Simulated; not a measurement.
# Pb2Re2Cl2O4, a composed functional: a self-consistent calculation at fixed positions

Program: an electronic-structure code (development build), plane waves with its own PAW datasets. The cell is a known structure type with other elements put in, at an estimated volume. It was generated, and needn't be a real material.

## Input

Lengths are in Å, energies in eV and positions fractional. Keys for the starting density, mixing and convergence are left out.

```yaml
crystal:
  lattice:
    - [-5.227066, 0.0, 0.0]
    - [0.0, -5.178762, 0.0]
    - [2.613533, 0.0, 5.770952]
  atoms:
    - { symbol: Pb, position: [0.385, 0.75, 0.77] }
    - { symbol: Pb, position: [0.615, 0.25, 0.23] }
    - { symbol: Re, position: [0.09, 0.75, 0.18] }
    - { symbol: Re, position: [0.91, 0.25, 0.82] }
    - { symbol: Cl, position: [0.75, 0.75, 0.5] }
    - { symbol: Cl, position: [0.25, 0.25, 0.5] }
    - { symbol: O, position: [0.75, 0.0, 0.0] }
    - { symbol: O, position: [0.25, 0.5, 0.0] }
    - { symbol: O, position: [0.25, 0.0, 0.0] }
    - { symbol: O, position: [0.75, 0.5, 0.0] }
kpoints:
  mp_grid: { grid: [3, 2, 2], shift: [0, 0, 0] }
magnetization:
  spin_polarized: false
scf:
  occupations: { method: fermi_dirac, width: 0.0101 }
hamiltonian:
  pseudopotentials: { kind: paw }
  xc: { exchange: pbesol, correlation: pbesol, exx: { coeff: 0.371 } }
basis:
  ecutwfc: 420
```

## Result

The hybrid ran on the mesh above. Its free energy and density were then corrected to a 4×4×3 mesh, by adding the change that a PBEsol run showed between the two meshes.

- Free energy: -49601.5941 eV per cell, -4960.1594 eV per atom (its zero depends on the PAW datasets)
- Valence electrons: 96
- k-points at the start of the run: 8
- Spin: not polarised

Electrons near each atom are the smooth valence density's integral over a sphere (radii in Å: Pb 1.40, Re 1.40, Cl 1.28, O 0.95). The spheres may overlap, only waves up to 11 Å⁻¹ are summed, and the values aren't ionic charges.

| Atom | Electrons |
|---|---|
| Pb 1 | 12.08 |
| Pb 2 | 12.08 |
| Re 3 | 13.39 |
| Re 4 | 13.39 |
| Cl 5 | 6.23 |
| Cl 6 | 6.23 |
| O 7 | 5.75 |
| O 8 | 5.75 |
| O 9 | 5.75 |
| O 10 | 5.75 |

Long-wave Fourier components of the smooth valence density, as its integral over the cell times exp(-iG·r), in electrons:

| h k l | d, Å | Re | Im |
|---|---|---|---|
| 0 0 1 | 5.771 | 24.1 | 0.00 |
| 1 0 0 | 4.761 | 3.54 | 0.00 |
| 1 0 -1 | 4.761 | 3.55 | 0.00 |
| 0 1 1 | 3.854 | -0.34 | 0.00 |
| 0 1 -1 | 3.854 | 0.34 | 0.00 |
| 1 1 0 | 3.505 | 13.0 | 0.00 |
| 1 1 -1 | 3.505 | -13.0 | 0.00 |
| 1 -1 0 | 3.505 | -13.0 | 0.00 |
| 1 -1 -1 | 3.505 | 13.0 | 0.00 |
| 1 0 1 | 3.099 | 6.99 | 0.00 |
| 1 0 -2 | 3.099 | 6.99 | 0.00 |
| 0 0 2 | 2.885 | 0.59 | 0.00 |
| 1 1 1 | 2.659 | 30.5 | 0.00 |
| 1 1 -2 | 2.659 | -30.5 | 0.00 |

This state isn't known to be the ground state.
